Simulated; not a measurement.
# Tm4Pb2Pd4, PBE: a self-consistent calculation at fixed positions

Program: an electronic-structure code (development build), plane waves with its own PAW datasets. The cell matches entry 1532879 of the Crystallography Open Database, at 1.020 times its volume per atom.

## Input

Lengths are in Å, energies in eV and positions fractional. Keys for the starting density, mixing and convergence are left out.

```yaml
crystal:
  lattice:
    - [7.752269, 0.0, 0.0]
    - [0.0, 7.752269, 0.0]
    - [0.0, 0.0, 3.613384]
  atoms:
    - { symbol: Tm, position: [0.1716, 0.6716, 0.5] }
    - { symbol: Tm, position: [0.3284, 0.1716, 0.5] }
    - { symbol: Tm, position: [0.8284, 0.3284, 0.5] }
    - { symbol: Tm, position: [0.6716, 0.8284, 0.5] }
    - { symbol: Pb, position: [0.0, 0.0, 0.0] }
    - { symbol: Pb, position: [0.5, 0.5, 0.0] }
    - { symbol: Pd, position: [0.3706, 0.8706, 0.0] }
    - { symbol: Pd, position: [0.1294, 0.3706, 0.0] }
    - { symbol: Pd, position: [0.6294, 0.1294, 0.0] }
    - { symbol: Pd, position: [0.8706, 0.6294, 0.0] }
kpoints:
  mp_grid: { grid: [3, 3, 5], shift: [0.5, 0.5, 0.0] }
magnetization:
  spin_polarized: false
scf:
  occupations: { method: fermi_dirac }
  lower_state_search: "off"
hamiltonian:
  pseudopotentials: { kind: paw }
  xc: pbe
basis:
  ecutwfc: 420
```

## Result

- Free energy: -103357.0017 eV per cell, -10335.7002 eV per atom (its zero depends on the PAW datasets)
- Energy extrapolated to zero smearing: -103356.2377 eV per cell
- Valence electrons: 192
- k-points at the start of the run: 9
- Spin: not polarised

Electrons near each atom are the smooth valence density's integral over a sphere (radii in Å: Tm 1.40, Pb 1.40, Pd 1.40). The spheres may overlap, only waves up to 11 Å⁻¹ are summed, and the values aren't ionic charges.

| Atom | Electrons |
|---|---|
| Tm 1 | 20.95 |
| Tm 2 | 20.95 |
| Tm 3 | 20.95 |
| Tm 4 | 20.95 |
| Pb 5 | 12.09 |
| Pb 6 | 12.09 |
| Pd 7 | 17.35 |
| Pd 8 | 17.35 |
| Pd 9 | 17.35 |
| Pd 10 | 17.35 |

Long-wave Fourier components of the smooth valence density, as its integral over the cell times exp(-iG·r), in electrons:

| h k l | d, Å | Re | Im |
|---|---|---|---|
| 1 1 0 | 5.482 | -25.0 | 0.00 |
| 1 -1 0 | 5.482 | -25.0 | 0.00 |
| 0 2 0 | 3.876 | -23.9 | 0.00 |
| 2 0 0 | 3.876 | -23.9 | 0.00 |
| 0 0 1 | 3.613 | 1.58 | 0.00 |
| 1 2 0 | 3.467 | -12.5 | 0.00 |
| 1 -2 0 | 3.467 | 12.5 | 0.00 |
| 2 1 0 | 3.467 | 12.5 | 0.00 |
| 2 -1 0 | 3.467 | -12.5 | 0.00 |
| 1 1 1 | 3.017 | 7.11 | 0.00 |
| 1 1 -1 | 3.017 | 7.11 | 0.00 |
| 1 -1 1 | 3.017 | 7.11 | 0.00 |
| 1 -1 -1 | 3.017 | 7.11 | 0.00 |
| 2 2 0 | 2.741 | 31.9 | 0.00 |

This state isn't known to be the ground state.
